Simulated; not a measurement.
# CuMoS2, PBEsol +U with spin-orbit coupling: a self-consistent calculation at fixed positions

Program: an electronic-structure code (development build), plane waves with its own PAW datasets. The cell is a known structure type with other elements put in, at an estimated volume. It was generated, and needn't be a real material.

## Input

Lengths are in Å, energies in eV and positions fractional. Keys for the starting density, mixing and convergence are left out.

```yaml
crystal:
  lattice:
    - [3.49259556, 0.0, 0.0]
    - [-1.74629778, 3.02467901, 0.0]
    - [0.0, -2.01644905, 6.25273176]
  atoms:
    - { symbol: Cu, position: [0.1481, 0.2962, 0.4443], spin: 1, spin_axis: [-0.46955, -0.17324, -0.86574] }
    - { symbol: Mo, position: [0.0, 0.0, 0.0], spin: 2, spin_axis: [-0.46955, -0.17324, -0.86574] }
    - { symbol: S, position: [0.2657, 0.5314, 0.7971] }
    - { symbol: S, position: [0.7425, 0.485, 0.2275] }
kpoints:
  mp_grid: { grid: [6, 6, 3], shift: [0.0, 0.0, 0.0] }
magnetization:
  noncollinear: true
  spin_orbit: true
scf:
  occupations: { method: cold, width: 0.0278 }
hamiltonian:
  pseudopotentials: { kind: paw_fr }
  xc: pbesol
  hubbard:
    projectors: all-electron-ortho-atomic
    sites: [{ species: Cu, l: d, u: 6.41, j: 0.43 }]
basis:
  ecutwfc: 420
```

## Result

- Free energy: -13258.2897 eV per cell, -3314.5724 eV per atom (its zero depends on the PAW datasets)
- Energy extrapolated to zero smearing: -13258.2897 eV per cell
- Valence electrons: 45
- k-points at the start of the run: 108
- Spin: spinor wavefunctions
- Total spin moment of the cell: about (0.0, 0.0, -0.1) μB

Electrons near each atom are the smooth valence density's integral over a sphere (radii in Å: Cu 1.40, Mo 1.40, S 1.32). The spheres may overlap, only waves up to 11 Å⁻¹ are summed, and the values aren't ionic charges. The spin moments are the program's own, under a smooth weight round each atom that overlaps its neighbours', so an atom can show some of a neighbour's spin and they needn't add up to the total.

| Atom | Electrons | Spin moment (x, y, z), μB |
|---|---|---|
| Cu 1 | 18.67 | 0.00, 0.00, 0.00 |
| Mo 2 | 12.85 | 0.00, 0.01, -0.03 |
| S 3 | 5.66 | 0.00, 0.00, -0.01 |
| S 4 | 5.60 | 0.00, 0.00, -0.01 |

Eigenvalues of the Hubbard occupation matrices (spin and orbital together):

- Cu 1 3d: 0.97 0.97 0.98 0.98 0.98 0.99 0.99 0.99 0.99 0.99

Long-wave Fourier components of the smooth valence density, as its integral over the cell times exp(-iG·r), in electrons:

| h k l | d, Å | Re | Im |
|---|---|---|---|
| 0 0 1 | 6.253 | -2.56 | -6.21 |
| 0 0 2 | 3.126 | 14.3 | 10.3 |
| 0 1 -1 | 2.986 | 16.0 | 11.7 |
| 1 0 0 | 2.986 | 16.0 | -11.7 |
| 1 -1 0 | 2.986 | 16.0 | 11.7 |
| 0 1 0 | 2.879 | -1.50 | -13.5 |
| 1 0 -1 | 2.879 | -1.50 | 13.5 |
| 1 -1 1 | 2.879 | -1.50 | -13.5 |
| 0 1 -2 | 2.542 | -1.43 | -7.00 |
| 1 0 1 | 2.542 | -1.43 | 7.00 |
| 1 -1 -1 | 2.542 | -1.43 | -7.00 |
| 0 1 1 | 2.355 | 3.82 | 12.9 |
| 1 0 -2 | 2.355 | 3.82 | -12.9 |
| 1 -1 2 | 2.355 | 3.82 | 12.9 |

This state isn't known to be the ground state.
